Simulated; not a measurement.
# Li4In4S8, a composed functional: a self-consistent calculation at fixed positions

Program: an electronic-structure code (development build), plane waves with its own PAW datasets. The cell is strained, with displaced atoms. It was generated, and needn't be a real material.

## Input

Lengths are in Å, energies in eV and positions fractional. Keys for the starting density, mixing and convergence are left out.

```yaml
crystal:
  lattice:
    - [6.420633, 0.05405, 0.023246]
    - [0.057498, 6.844301, -0.033769]
    - [0.028905, -0.039471, 8.000937]
  atoms:
    - { symbol: Li, position: [0.582529, 0.098166, 0.372482] }
    - { symbol: Li, position: [0.579799, 0.605947, 0.111256] }
    - { symbol: Li, position: [0.077876, 0.926872, 0.636227] }
    - { symbol: Li, position: [0.069719, 0.399161, 0.877255] }
    - { symbol: In, position: [0.0481, 0.428335, 0.367785] }
    - { symbol: In, position: [0.05115, 0.921167, 0.13608] }
    - { symbol: In, position: [0.581931, 0.561154, 0.613019] }
    - { symbol: In, position: [0.576829, 0.068585, 0.861156] }
    - { symbol: S, position: [0.199622, 0.585703, 0.123996] }
    - { symbol: S, position: [0.20104, 0.095154, 0.37649] }
    - { symbol: S, position: [0.685913, 0.41363, 0.891143] }
    - { symbol: S, position: [0.652186, 0.933655, 0.635521] }
    - { symbol: S, position: [0.694513, 0.414781, 0.39675] }
    - { symbol: S, position: [0.701049, 0.904596, 0.134311] }
    - { symbol: S, position: [0.173749, 0.585661, 0.634895] }
    - { symbol: S, position: [0.17476, 0.070552, 0.866932] }
kpoints:
  mp_grid: { grid: [3, 3, 3], shift: [0.0, 0.0, 0.0] }
magnetization:
  spin_polarized: false
scf:
  occupations: { method: methfessel_paxton, width: 0.218 }
  lower_state_search: "off"
hamiltonian:
  pseudopotentials: { kind: paw }
  xc: { exchange: { rpw86: 0.46, b88: 0.54 }, correlation: pbe }
basis:
  ecutwfc: 420
```

## Result

- Free energy: -30640.1194 eV per cell, -1915.0075 eV per atom (its zero depends on the PAW datasets)
- Energy extrapolated to zero smearing: -30640.1194 eV per cell
- Valence electrons: 112
- k-points at the start of the run: 14
- Spin: not polarised

Electrons near each atom are the smooth valence density's integral over a sphere (radii in Å: Li 1.40, In 1.40, S 1.32). The spheres may overlap, only waves up to 11 Å⁻¹ are summed, and the values aren't ionic charges.

| Atom | Electrons |
|---|---|
| Li 1 | 2.94 |
| Li 2 | 3.04 |
| Li 3 | 2.95 |
| Li 4 | 2.90 |
| In 5 | 11.65 |
| In 6 | 11.67 |
| In 7 | 11.69 |
| In 8 | 11.79 |
| S 9 | 5.39 |
| S 10 | 5.38 |
| S 11 | 5.37 |
| S 12 | 5.63 |
| S 13 | 5.72 |
| S 14 | 5.51 |
| S 15 | 5.33 |
| S 16 | 5.40 |

Long-wave Fourier components of the smooth valence density, as the integral over the cell of the density times exp(-iG·r), in electrons:

| h k l | d, Å | Re | Im |
|---|---|---|---|
| 0 0 1 | 8.001 | -1.21 | 0.08 |
| 0 1 0 | 6.843 | 0.09 | -0.44 |
| 1 0 0 | 6.420 | 1.41 | 3.57 |
| 0 1 -1 | 5.226 | 18.3 | 0.60 |
| 0 1 1 | 5.175 | 21.3 | 3.59 |
| 1 0 1 | 5.025 | -6.80 | -21.9 |
| 1 0 -1 | 4.989 | 9.59 | 20.9 |
| 1 1 0 | 4.722 | -0.14 | -0.51 |
| 1 -1 0 | 4.643 | -1.43 | -1.25 |
| 1 1 -1 | 4.069 | 3.90 | 9.76 |
| 1 1 1 | 4.064 | 4.10 | 9.72 |
| 1 -1 1 | 4.037 | -0.63 | -6.14 |
| 0 0 2 | 4.000 | -2.18 | -0.09 |
| 1 -1 -1 | 3.995 | -1.53 | -1.87 |

This state isn't known to be the ground state.
